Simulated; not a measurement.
# MnNiPr2O5, PBE: a self-consistent calculation at fixed positions

Program: an electronic-structure code (development build), plane waves with its own PAW datasets. The cell is disordered. It was generated, and needn't be a real material.

## Input

Lengths are in Å, energies in eV and positions fractional. Keys for the starting density, mixing and convergence are left out.

```yaml
crystal:
  lattice:
    - [5.447509, 0.294554, 0.509735]
    - [-0.175851, 5.837998, 0.02878]
    - [0.377161, -0.850072, 4.034013]
  atoms:
    - { symbol: Mn, position: [0.628378, 0.278572, 0.64063] }
    - { symbol: Ni, position: [0.093178, 0.249778, 0.458426] }
    - { symbol: Pr, position: [0.307343, 0.631346, 0.176571] }
    - { symbol: Pr, position: [0.836345, 0.944503, 0.999661] }
    - { symbol: O, position: [0.907435, 0.570812, 0.552082] }
    - { symbol: O, position: [0.885723, 0.420561, 0.952426] }
    - { symbol: O, position: [0.299323, 7.4e-05, 0.940284] }
    - { symbol: O, position: [0.673182, 0.742792, 0.48241] }
    - { symbol: O, position: [0.359913, 0.026688, 0.536868] }
kpoints:
  mp_grid: { grid: [4, 3, 5], shift: [0.5, 0.5, 0.5] }
magnetization:
  spin_polarized: false
scf:
  occupations: { method: fermi_dirac }
  lower_state_search: "off"
hamiltonian:
  pseudopotentials: { kind: paw }
  xc: pbe
basis:
  ecutwfc: 420
```

## Result

- Free energy: -26437.3780 eV per cell, -2937.4864 eV per atom (its zero depends on the PAW datasets)
- Energy extrapolated to zero smearing: -26436.9204 eV per cell
- Valence electrons: 89
- k-points at the start of the run: 30
- Spin: not polarised

Electrons near each atom are the smooth valence density's integral over a sphere (radii in Å: Mn 1.40, Ni 1.38, Pr 1.40, O 0.95). The spheres may overlap, only waves up to 11 Å⁻¹ are summed, and the values aren't ionic charges.

| Atom | Electrons |
|---|---|
| Mn 1 | 14.32 |
| Ni 2 | 17.60 |
| Pr 3 | 10.39 |
| Pr 4 | 10.40 |
| O 5 | 5.53 |
| O 6 | 5.46 |
| O 7 | 5.49 |
| O 8 | 5.50 |
| O 9 | 5.52 |

Long-wave Fourier components of the smooth valence density, as its integral over the cell times exp(-iG·r), in electrons:

| h k l | d, Å | Re | Im |
|---|---|---|---|
| 0 1 0 | 5.708 | 1.13 | -14.7 |
| 1 0 0 | 5.389 | 7.07 | 1.88 |
| 1 1 0 | 4.044 | -6.08 | -11.6 |
| 0 0 1 | 3.988 | -16.1 | 3.83 |
| 1 -1 0 | 3.805 | -3.10 | 2.16 |
| 0 1 -1 | 3.650 | -4.42 | 14.9 |
| 1 0 1 | 3.521 | -13.7 | -4.52 |
| 1 -1 1 | 3.214 | 13.6 | -6.96 |
| 0 1 1 | 2.987 | 13.4 | 17.9 |
| 1 0 -1 | 2.962 | 10.1 | 6.35 |
| 1 1 -1 | 2.861 | 15.3 | 9.31 |
| 0 2 0 | 2.854 | -10.1 | 0.19 |
| 1 1 1 | 2.819 | 10.6 | 12.2 |
| 2 0 0 | 2.695 | -5.42 | -3.46 |

This state isn't known to be the ground state.
